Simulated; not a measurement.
# Cl8Tl2PdHg2, PBE: a self-consistent calculation at fixed positions

Program: an electronic-structure code (development build), plane waves with its own PAW datasets. The cell is strained, with displaced atoms. It was generated, and needn't be a real material.

## Input

Lengths are in Å, energies in eV and positions fractional. Keys for the starting density, mixing and convergence are left out.

```yaml
crystal:
  lattice:
    - [5.774313, 3.469979, 0.061681]
    - [5.738445, -3.409428, 0.025665]
    - [3.199579, -0.032064, -9.156525]
  atoms:
    - { symbol: Cl, position: [0.908716, 0.922645, 0.674138] }
    - { symbol: Cl, position: [0.096273, 0.054955, 0.300114] }
    - { symbol: Tl, position: [0.412528, 0.377739, 0.8297] }
    - { symbol: Tl, position: [0.60875, 0.60336, 0.188312] }
    - { symbol: Pd, position: [0.979258, 0.052, 0.99659] }
    - { symbol: Cl, position: [0.373358, 0.340961, 0.486426] }
    - { symbol: Cl, position: [0.60664, 0.696711, 0.499996] }
    - { symbol: Hg, position: [0.11618, 0.147616, 0.585724] }
    - { symbol: Hg, position: [0.896883, 0.834335, 0.418688] }
    - { symbol: Cl, position: [0.900647, 0.387296, 0.874598] }
    - { symbol: Cl, position: [0.59947, 0.129939, 0.11734] }
    - { symbol: Cl, position: [0.136675, 0.605147, 0.151923] }
    - { symbol: Cl, position: [0.424065, 0.877682, 0.858423] }
kpoints:
  mp_grid: { grid: [3, 3, 2], shift: [0.5, 0.5, 0.0] }
magnetization:
  spin_polarized: false
scf:
  occupations: { method: fermi_dirac }
  lower_state_search: "off"
hamiltonian:
  pseudopotentials: { kind: paw }
  xc: pbe
basis:
  ecutwfc: 420
```

## Result

- Free energy: -66132.0172 eV per cell, -5087.0782 eV per atom (its zero depends on the PAW datasets)
- Energy extrapolated to zero smearing: -66132.0129 eV per cell
- Valence electrons: 140
- k-points at the start of the run: 10
- Spin: not polarised

Electrons near each atom are the smooth valence density's integral over a sphere (radii in Å: Cl 1.28, Tl 1.40, Pd 1.40, Hg 1.40). The spheres may overlap, only waves up to 11 Å⁻¹ are summed, and the values aren't ionic charges.

| Atom | Electrons |
|---|---|
| Cl 1 | 6.19 |
| Cl 2 | 6.22 |
| Tl 3 | 11.10 |
| Tl 4 | 11.09 |
| Pd 5 | 17.24 |
| Cl 6 | 6.14 |
| Cl 7 | 6.18 |
| Hg 8 | 18.44 |
| Hg 9 | 18.54 |
| Cl 10 | 6.34 |
| Cl 11 | 6.17 |
| Cl 12 | 6.12 |
| Cl 13 | 6.11 |

Long-wave Fourier components of the smooth valence density, as its integral over the cell times exp(-iG·r), in electrons:

| h k l | d, Å | Re | Im |
|---|---|---|---|
| 0 0 1 | 9.180 | -5.90 | -0.78 |
| 1 0 0 | 5.852 | 24.6 | 1.07 |
| 0 1 0 | 5.782 | 22.6 | -3.92 |
| 1 1 1 | 5.534 | 25.7 | -4.69 |
| 1 1 0 | 5.448 | 15.5 | -2.16 |
| 1 0 1 | 5.349 | 2.86 | 2.73 |
| 0 1 1 | 5.346 | 13.8 | -6.18 |
| 1 0 -1 | 4.604 | -23.2 | 3.87 |
| 0 0 2 | 4.590 | 19.3 | 1.48 |
| 0 1 -1 | 4.538 | -26.7 | -11.9 |
| 1 1 2 | 4.251 | -12.5 | -1.50 |
| 1 1 -1 | 4.136 | 10.0 | -1.38 |
| 0 1 2 | 3.959 | 10.4 | -7.62 |
| 1 0 2 | 3.940 | 15.2 | 1.05 |

This state isn't known to be the ground state.
